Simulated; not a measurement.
# Rb2Gd2S4, r2SCAN: a self-consistent calculation at fixed positions

Program: an electronic-structure code (development build), plane waves with its own PAW datasets. The cell is strained, with displaced atoms. It was generated, and needn't be a real material.

## Input

Lengths are in Å, energies in eV and positions fractional. Keys for the starting density, mixing and convergence are left out.

```yaml
crystal:
  lattice:
    - [6.267624, 3.825634, 0.073754]
    - [-1.999711, 3.670622, -0.047621]
    - [-1.931525, 1.160583, 7.676167]
  atoms:
    - { symbol: Rb, position: [0.982571, 0.997957, 0.971115] }
    - { symbol: Rb, position: [0.478198, 0.576077, 0.007053] }
    - { symbol: Gd, position: [0.254956, 0.279094, 0.504273] }
    - { symbol: Gd, position: [0.750367, 0.77542, 0.50105] }
    - { symbol: S, position: [0.10339, 0.639483, 0.673663] }
    - { symbol: S, position: [0.653459, 0.204795, 0.699295] }
    - { symbol: S, position: [0.393783, 0.907911, 0.271505] }
    - { symbol: S, position: [0.913628, 0.351406, 0.259903] }
kpoints:
  mp_grid: { grid: [3, 5, 3], shift: [0.5, 0.0, 0.0] }
magnetization:
  spin_polarized: false
scf:
  occupations: { method: methfessel_paxton, width: 0.0394 }
hamiltonian:
  pseudopotentials: { kind: paw }
  xc: r2scan
basis:
  ecutwfc: 500
```

## Result

- Free energy: -28869.9986 eV per cell, -3608.7498 eV per atom (its zero depends on the PAW datasets)
- Energy extrapolated to zero smearing: -28869.9987 eV per cell
- Valence electrons: 78
- k-points at the start of the run: 23
- Spin: not polarised

Electrons near each atom are the smooth valence density's integral over a sphere (radii in Å: Rb 1.40, Gd 1.40, S 1.32). The spheres may overlap, only waves up to 11 Å⁻¹ are summed, and the values aren't ionic charges.

| Atom | Electrons |
|---|---|
| Rb 1 | 7.51 |
| Rb 2 | 7.50 |
| Gd 3 | 15.68 |
| Gd 4 | 15.68 |
| S 5 | 5.41 |
| S 6 | 5.36 |
| S 7 | 5.29 |
| S 8 | 5.23 |

Long-wave Fourier components of the smooth valence density, as its integral over the cell times exp(-iG·r), in electrons:

| h k l | d, Å | Re | Im |
|---|---|---|---|
| 0 0 1 | 7.710 | -22.2 | 0.68 |
| 1 0 0 | 7.266 | 1.20 | 0.45 |
| 1 0 -1 | 5.688 | 1.29 | -1.82 |
| 1 0 1 | 4.961 | -1.79 | 1.99 |
| 0 1 0 | 4.053 | -0.15 | 0.91 |
| 0 1 1 | 4.005 | 1.62 | 1.30 |
| 0 0 2 | 3.855 | 22.7 | -3.29 |
| 1 1 0 | 3.667 | -13.0 | 2.87 |
| 2 0 0 | 3.633 | -11.8 | 3.10 |
| 1 0 -2 | 3.615 | -0.54 | -1.74 |
| 1 1 1 | 3.520 | 19.9 | -3.62 |
| 1 -1 -1 | 3.496 | -13.6 | -1.21 |
| 2 0 -1 | 3.474 | 20.7 | 5.90 |
| 1 -1 0 | 3.425 | 19.0 | 6.03 |

This state isn't known to be the ground state.
